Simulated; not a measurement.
# LiCs2F6Ga, PBE: a self-consistent calculation at fixed positions

Program: an electronic-structure code (development build), plane waves with its own PAW datasets. The cell is strained, with displaced atoms. It was generated, and needn't be a real material.

## Input

Lengths are in Å, energies in eV and positions fractional. Keys for the starting density, mixing and convergence are left out.

```yaml
crystal:
  lattice:
    - [3.110618, 5.367089, -0.065151]
    - [-3.100729, 5.36138, 0.000875]
    - [-0.053738, -0.030203, 5.065512]
  atoms:
    - { symbol: Li, position: [0.037364, 0.980868, 0.499219] }
    - { symbol: Cs, position: [0.295239, 0.353595, 0.257257] }
    - { symbol: Cs, position: [0.657688, 0.720577, 0.742613] }
    - { symbol: F, position: [0.159393, 0.122824, 0.744993] }
    - { symbol: F, position: [0.72379, 0.097287, 0.71695] }
    - { symbol: F, position: [0.143161, 0.650356, 0.777076] }
    - { symbol: F, position: [0.300524, 0.871869, 0.206328] }
    - { symbol: F, position: [0.853794, 0.858928, 0.237111] }
    - { symbol: F, position: [0.868318, 0.276373, 0.198213] }
    - { symbol: Ga, position: [0.985067, 0.027228, 0.98107] }
kpoints:
  mp_grid: { grid: [4, 4, 4], shift: [0.5, 0.5, 0.0] }
magnetization:
  spin_polarized: false
scf:
  occupations: { method: fermi_dirac }
  lower_state_search: "off"
hamiltonian:
  pseudopotentials: { kind: paw }
  xc: pbe
basis:
  ecutwfc: 420
```

## Result

- Free energy: -20189.5794 eV per cell, -2018.9579 eV per atom (its zero depends on the PAW datasets)
- Energy extrapolated to zero smearing: -20189.5794 eV per cell
- Valence electrons: 76
- k-points at the start of the run: 32
- Spin: not polarised

Electrons near each atom are the smooth valence density's integral over a sphere (radii in Å: Li 1.40, Cs 1.40, F 0.96, Ga 1.40). The spheres may overlap, only waves up to 11 Å⁻¹ are summed, and the values aren't ionic charges.

| Atom | Electrons |
|---|---|
| Li 1 | 3.44 |
| Cs 2 | 6.71 |
| Cs 3 | 6.73 |
| F 4 | 6.72 |
| F 5 | 6.71 |
| F 6 | 6.66 |
| F 7 | 6.70 |
| F 8 | 6.69 |
| F 9 | 6.77 |
| Ga 10 | 12.95 |

Long-wave Fourier components of the smooth valence density, as its integral over the cell times exp(-iG·r), in electrons:

| h k l | d, Å | Re | Im |
|---|---|---|---|
| 1 0 0 | 5.378 | 21.2 | -0.71 |
| 0 1 0 | 5.371 | 22.3 | 0.01 |
| 1 1 0 | 5.364 | 14.2 | 0.88 |
| 0 0 1 | 5.064 | 11.9 | 1.66 |
| 1 0 -1 | 3.733 | 10.1 | -0.53 |
| 0 1 1 | 3.708 | 5.63 | 1.04 |
| 1 1 -1 | 3.704 | 12.0 | -1.73 |
| 0 1 -1 | 3.662 | 8.36 | -2.16 |
| 1 1 1 | 3.661 | 6.95 | -4.23 |
| 1 0 1 | 3.643 | 9.37 | 0.08 |
| 1 -1 0 | 3.105 | 8.31 | 7.40 |
| 2 1 0 | 3.101 | 6.44 | 2.52 |
| 1 2 0 | 3.097 | 6.88 | -8.25 |
| 2 0 0 | 2.689 | -7.17 | 1.71 |

This state isn't known to be the ground state.
